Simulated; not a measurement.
# YbBiCu, PBE: a self-consistent calculation at fixed positions

Program: an electronic-structure code (development build), plane waves with its own PAW datasets. The cell is a crystal's, with a point defect. It was generated, and needn't be a real material.

## Input

Lengths are in Å, energies in eV and positions fractional. Keys for the starting density, mixing and convergence are left out.

```yaml
crystal:
  lattice:
    - [0.058603, 3.356908, 3.422129]
    - [3.474945, -0.015124, 3.495857]
    - [3.375573, 3.331264, 0.084248]
  atoms:
    - { symbol: Yb, position: [0.253186, 0.265781, 0.25835] }
    - { symbol: Bi, position: [0.53485, 0.474678, 0.534284] }
    - { symbol: Cu, position: [0.021016, 0.980196, 0.023717] }
kpoints:
  mp_grid: { grid: [5, 5, 5], shift: [0.5, 0.5, 0.5] }
magnetization:
  spin_polarized: false
scf:
  occupations: { method: fermi_dirac }
  lower_state_search: "off"
hamiltonian:
  pseudopotentials: { kind: paw }
  xc: pbe
basis:
  ecutwfc: 420
```

## Result

- Free energy: -32816.2217 eV per cell, -10938.7406 eV per atom (its zero depends on the PAW datasets)
- Energy extrapolated to zero smearing: -32816.1497 eV per cell
- Valence electrons: 58
- k-points at the start of the run: 63
- Spin: not polarised

Electrons near each atom are the smooth valence density's integral over a sphere (radii in Å: Yb 1.40, Bi 1.40, Cu 1.40). The spheres may overlap, only waves up to 11 Å⁻¹ are summed, and the values aren't ionic charges.

| Atom | Electrons |
|---|---|
| Yb 1 | 22.19 |
| Bi 2 | 13.03 |
| Cu 3 | 18.25 |

Long-wave Fourier components of the smooth valence density, as the integral over the cell of the density times exp(-iG·r), in electrons:

| h k l | d, Å | Re | Im |
|---|---|---|---|
| 0 1 0 | 3.983 | 4.08 | -18.3 |
| 1 1 1 | 3.959 | 9.37 | 18.8 |
| 1 0 0 | 3.871 | 5.80 | -18.5 |
| 0 0 1 | 3.832 | 5.18 | -18.7 |
| 1 1 0 | 3.414 | 6.83 | 1.45 |
| 0 1 1 | 3.393 | 6.87 | 1.79 |
| 1 0 1 | 3.352 | 5.25 | -6.71 |
| 1 2 1 | 2.465 | 33.2 | -4.99 |
| 1 -1 0 | 2.399 | 32.0 | -4.35 |
| 2 1 1 | 2.396 | 31.4 | -9.15 |
| 0 1 -1 | 2.388 | 31.9 | 4.97 |
| 1 1 2 | 2.370 | 30.9 | -9.69 |
| 1 0 -1 | 2.353 | 32.3 | 0.65 |
| 1 2 0 | 2.081 | 9.70 | 13.0 |

This state isn't known to be the ground state.
